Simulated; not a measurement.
# NiAs6Tl, a composed functional: a self-consistent calculation at fixed positions

Program: an electronic-structure code (development build), plane waves with its own PAW datasets. The cell is a crystal's, with a point defect. It was generated, and needn't be a real material.

## Input

Lengths are in Å, energies in eV and positions fractional. Keys for the starting density, mixing and convergence are left out.

```yaml
crystal:
  lattice:
    - [3.03574, 5.423224, 0.009791]
    - [-3.20157, 5.518967, 0.05956]
    - [-3.190611, 1.90722, 5.553453]
  atoms:
    - { symbol: Ni, position: [0.487516, 0.018065, 0.494818] }
    - { symbol: As, position: [0.017226, 0.997056, 0.008792] }
    - { symbol: As, position: [0.473354, 0.495007, 0.30666] }
    - { symbol: Tl, position: [0.984868, 0.170723, 0.229723] }
    - { symbol: As, position: [0.796636, 0.783568, 0.224812] }
    - { symbol: As, position: [0.614215, 0.431121, 0.781353] }
    - { symbol: As, position: [0.996274, 0.820344, 0.753116] }
    - { symbol: As, position: [0.205727, 0.225535, 0.779335] }
kpoints:
  mp_grid: { grid: [4, 4, 3], shift: [0.5, 0.5, 0.5] }
magnetization:
  spin_polarized: false
scf:
  occupations: { method: fermi_dirac, width: 0.0189 }
  lower_state_search: "off"
hamiltonian:
  pseudopotentials: { kind: paw }
  xc: { exchange: r2scan, correlation: pbe }
basis:
  ecutwfc: 500
```

## Result

- Free energy: -46476.5282 eV per cell, -5809.5660 eV per atom (its zero depends on the PAW datasets)
- Energy extrapolated to zero smearing: -46476.5241 eV per cell
- Valence electrons: 121
- k-points at the start of the run: 24
- Spin: not polarised

Electrons near each atom are the smooth valence density's integral over a sphere (radii in Å: Ni 1.38, As 1.40, Tl 1.40). The spheres may overlap, only waves up to 11 Å⁻¹ are summed, and the values aren't ionic charges.

| Atom | Electrons |
|---|---|
| Ni 1 | 17.04 |
| As 2 | 14.97 |
| As 3 | 13.79 |
| Tl 4 | 11.51 |
| As 5 | 13.78 |
| As 6 | 13.95 |
| As 7 | 13.72 |
| As 8 | 13.83 |

Long-wave Fourier components of the smooth valence density, as its integral over the cell times exp(-iG·r), in electrons:

| h k l | d, Å | Re | Im |
|---|---|---|---|
| 0 0 1 | 5.516 | 0.64 | 1.94 |
| 0 1 1 | 5.241 | 9.60 | -0.79 |
| 1 1 0 | 5.173 | 9.39 | 2.46 |
| 1 0 0 | 5.077 | 4.29 | 4.83 |
| 1 1 1 | 4.589 | 20.5 | -4.51 |
| 0 1 0 | 4.532 | 18.6 | -4.50 |
| 1 0 -1 | 4.506 | 18.9 | -2.79 |
| 0 1 2 | 3.336 | 37.1 | -12.1 |
| 1 1 -1 | 3.280 | 22.0 | -3.30 |
| 1 0 1 | 3.260 | 40.5 | 6.55 |
| 1 2 1 | 3.190 | -8.22 | -5.74 |
| 1 -1 -1 | 3.117 | 1.05 | 3.61 |
| 2 1 0 | 3.106 | 3.28 | 7.98 |
| 1 1 2 | 2.847 | -9.73 | 2.93 |

This state isn't known to be the ground state.
